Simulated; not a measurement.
# Ge2O8Cd2Li4, r2SCAN: a self-consistent calculation at fixed positions

Program: an electronic-structure code (development build), plane waves with its own PAW datasets. The cell is a known structure type with other elements put in, at an estimated volume, with no exact symmetry. It was generated, and needn't be a real material.

## Input

Lengths are in Å, energies in eV and positions fractional. Keys for the starting density, mixing and convergence are left out.

```yaml
crystal:
  lattice:
    - [6.52574558, -0.04530238, 0.08594693]
    - [-0.03731936, 5.25099714, -0.00973704]
    - [0.06640229, -0.00913183, 4.95447352]
  atoms:
    - { symbol: Ge, position: [0.506437, 0.211802, 0.003386] }
    - { symbol: Ge, position: [0.017527, 0.803359, 0.528575] }
    - { symbol: O, position: [0.49603, 0.22295, 0.361726] }
    - { symbol: O, position: [0.01014, 0.79813, 0.8781] }
    - { symbol: O, position: [0.319677, 0.334612, 0.897589] }
    - { symbol: O, position: [0.222248, 0.677955, 0.392924] }
    - { symbol: O, position: [0.705177, 0.303672, 0.892001] }
    - { symbol: O, position: [0.792023, 0.669147, 0.36358] }
    - { symbol: Cd, position: [0.029677, 0.165613, 0.015273] }
    - { symbol: Cd, position: [0.521426, 0.835908, 0.510424] }
    - { symbol: Li, position: [0.259271, 0.366495, 0.519102] }
    - { symbol: Li, position: [0.217172, 0.671024, 0.03315] }
    - { symbol: Li, position: [0.714649, 0.325251, 0.485063] }
    - { symbol: Li, position: [0.77541, 0.681443, 0.052379] }
    - { symbol: O, position: [0.983365, 0.175096, 0.438475] }
    - { symbol: O, position: [0.507509, 0.837926, 0.902932] }
kpoints:
  mp_grid: { grid: [3, 4, 4], shift: [0.0, 0.5, 0.5] }
magnetization:
  spin_polarized: false
scf:
  occupations: { method: fermi_dirac, width: 0.1485 }
  lower_state_search: "off"
hamiltonian:
  pseudopotentials: { kind: paw }
  xc: r2scan
basis:
  ecutwfc: 500
```

## Result

- Free energy: -30514.9756 eV per cell, -1907.1860 eV per atom (its zero depends on the PAW datasets)
- Energy extrapolated to zero smearing: -30514.9755 eV per cell
- Valence electrons: 128
- k-points at the start of the run: 24
- Spin: not polarised

Electrons near each atom are the smooth valence density's integral over a sphere (radii in Å: Ge 1.40, O 0.95, Cd 1.40, Li 1.40). The spheres may overlap, only waves up to 11 Å⁻¹ are summed, and the values aren't ionic charges.

| Atom | Electrons |
|---|---|
| Ge 1 | 16.95 |
| Ge 2 | 14.90 |
| O 3 | 5.86 |
| O 4 | 5.89 |
| O 5 | 6.09 |
| O 6 | 5.95 |
| O 7 | 6.09 |
| O 8 | 5.83 |
| Cd 9 | 18.94 |
| Cd 10 | 19.14 |
| Li 11 | 4.17 |
| Li 12 | 4.46 |
| Li 13 | 4.55 |
| Li 14 | 4.95 |
| O 15 | 5.67 |
| O 16 | 5.73 |

Long-wave Fourier components of the smooth valence density, as the integral over the cell of the density times exp(-iG·r), in electrons:

| h k l | d, Å | Re | Im |
|---|---|---|---|
| 1 0 0 | 6.524 | -1.71 | -1.17 |
| 0 1 0 | 5.251 | 17.6 | -0.66 |
| 0 0 1 | 4.953 | 0.61 | -0.02 |
| 1 -1 0 | 4.119 | 2.76 | -0.92 |
| 1 1 0 | 4.063 | 0.32 | 2.37 |
| 1 0 1 | 3.996 | 5.21 | -4.73 |
| 1 0 -1 | 3.895 | 3.17 | -1.24 |
| 0 1 -1 | 3.609 | 2.63 | -40.0 |
| 0 1 1 | 3.597 | -2.51 | -35.1 |
| 2 0 0 | 3.262 | 42.0 | -10.6 |
| 1 -1 1 | 3.197 | 9.19 | -4.99 |
| 1 1 1 | 3.163 | 3.17 | 2.30 |
| 1 -1 -1 | 3.137 | 9.46 | -3.80 |
| 1 1 -1 | 3.120 | 7.25 | -0.94 |

This state isn't known to be the ground state.
